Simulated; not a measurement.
# RuTi, r2SCAN: a self-consistent calculation at fixed positions

Program: an electronic-structure code (development build), plane waves with its own PAW datasets. The cell is a known structure type with other elements put in, then strained and with its atoms displaced. It was generated, and needn't be a real material.

## Input

Lengths are in Å, energies in eV and positions fractional. Keys for the starting density, mixing and convergence are left out.

```yaml
crystal:
  lattice:
    - [3.040578, 0.001485, -0.010649]
    - [0.001485, 3.056355, -0.00354]
    - [-0.010649, -0.00354, 3.008658]
  atoms:
    - { symbol: Ru, position: [0.989072, 0.943274, 0.963927] }
    - { symbol: Ti, position: [0.47049, 0.529296, 0.492268] }
kpoints:
  mp_grid: { grid: [6, 6, 6], shift: [0.0, 0.0, 0.0] }
magnetization:
  spin_polarized: false
scf:
  occupations: { method: fermi_dirac }
  lower_state_search: "off"
hamiltonian:
  pseudopotentials: { kind: paw }
  xc: r2scan
basis:
  ecutwfc: 500
```

## Result

- Free energy: -8396.4408 eV per cell, -4198.2204 eV per atom (its zero depends on the PAW datasets)
- Energy extrapolated to zero smearing: -8396.4281 eV per cell
- Valence electrons: 28
- k-points at the start of the run: 112
- Spin: not polarised

Electrons near each atom are the smooth valence density's integral over a sphere (radii in Å: Ru 1.40, Ti 1.40). The spheres may overlap, only waves up to 11 Å⁻¹ are summed, and the values aren't ionic charges.

| Atom | Electrons |
|---|---|
| Ru 1 | 15.49 |
| Ti 2 | 11.41 |

Long-wave Fourier components of the smooth valence density, as the integral over the cell of the density times exp(-iG·r), in electrons:

| h k l | d, Å | Re | Im |
|---|---|---|---|
| 0 1 0 | 3.056 | 1.94 | 4.84 |
| 1 0 0 | 3.041 | 2.54 | -0.70 |
| 0 0 1 | 3.009 | 2.16 | 1.85 |
| 1 1 0 | 2.157 | 11.1 | 2.68 |
| 1 -1 0 | 2.155 | 11.1 | 0.05 |
| 0 1 -1 | 2.147 | 11.4 | -0.37 |
| 1 0 -1 | 2.146 | 11.5 | -0.30 |
| 0 1 1 | 2.142 | 10.5 | 2.83 |
| 1 0 1 | 2.131 | 11.1 | 3.04 |
| 1 1 -1 | 1.758 | 0.41 | 1.07 |
| 1 -1 -1 | 1.754 | 0.12 | -3.43 |
| 1 -1 1 | 1.749 | 0.81 | -1.86 |
| 1 1 1 | 1.747 | -0.42 | 2.47 |
| 0 2 0 | 1.528 | 5.31 | 0.98 |

This state isn't known to be the ground state.
